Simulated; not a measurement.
# Cu2P2Na4, PBE: a self-consistent calculation at fixed positions

Program: an electronic-structure code (development build), plane waves with its own PAW datasets. The cell matches entry 7221368 of the Crystallography Open Database, at 1.026 times its volume per atom.

## Input

Lengths are in Å, energies in eV and positions fractional. Keys for the starting density, mixing and convergence are left out.

```yaml
crystal:
  lattice:
    - [4.372234, 3.519976, 0.0]
    - [4.372234, -3.519976, 0.0]
    - [0.0, 0.0, -5.345523]
  atoms:
    - { symbol: Cu, position: [0.5, 0.5, 0.0] }
    - { symbol: Cu, position: [0.5, 0.5, 0.5] }
    - { symbol: P, position: [0.2405, 0.7595, 0.75] }
    - { symbol: P, position: [0.7595, 0.2405, 0.25] }
    - { symbol: Na, position: [0.6861, 0.9685, 0.75] }
    - { symbol: Na, position: [0.3139, 0.0315, 0.25] }
    - { symbol: Na, position: [0.9685, 0.6861, 0.25] }
    - { symbol: Na, position: [0.0315, 0.3139, 0.75] }
kpoints:
  mp_grid: { grid: [4, 4, 4], shift: [0.5, 0.5, 0.0] }
magnetization:
  spin_polarized: false
scf:
  occupations: { method: fermi_dirac }
  lower_state_search: "off"
hamiltonian:
  pseudopotentials: { kind: paw }
  xc: pbe
basis:
  ecutwfc: 420
```

## Result

- Free energy: -20710.4250 eV per cell, -2588.8031 eV per atom (its zero depends on the PAW datasets)
- Energy extrapolated to zero smearing: -20710.4239 eV per cell
- Valence electrons: 84
- k-points at the start of the run: 18
- Spin: not polarised

Electrons near each atom are the smooth valence density's integral over a sphere (radii in Å: Cu 1.40, P 1.39, Na 1.40). The spheres may overlap, only waves up to 11 Å⁻¹ are summed, and the values aren't ionic charges.

| Atom | Electrons |
|---|---|
| Cu 1 | 18.65 |
| Cu 2 | 18.65 |
| P 3 | 4.54 |
| P 4 | 4.54 |
| Na 5 | 8.27 |
| Na 6 | 8.27 |
| Na 7 | 8.27 |
| Na 8 | 8.27 |

Long-wave Fourier components of the smooth valence density, as its integral over the cell times exp(-iG·r), in electrons:

| h k l | d, Å | Re | Im |
|---|---|---|---|
| 0 1 0 | 5.484 | -24.9 | 0.00 |
| 1 0 0 | 5.484 | -24.9 | 0.00 |
| 1 1 0 | 4.372 | 22.7 | 0.00 |
| 0 1 1 | 3.828 | 4.90 | 0.00 |
| 0 1 -1 | 3.828 | -4.90 | 0.00 |
| 1 0 1 | 3.828 | -4.90 | 0.00 |
| 1 0 -1 | 3.828 | 4.90 | 0.00 |
| 1 -1 0 | 3.520 | 20.3 | 0.00 |
| 1 -1 1 | 2.940 | -25.4 | 0.00 |
| 1 -1 -1 | 2.940 | 25.4 | 0.00 |
| 0 2 0 | 2.742 | 28.0 | 0.00 |
| 2 0 0 | 2.742 | 28.0 | 0.00 |
| 1 2 0 | 2.693 | -43.3 | 0.00 |
| 2 1 0 | 2.693 | -43.3 | 0.00 |

This state isn't known to be the ground state.
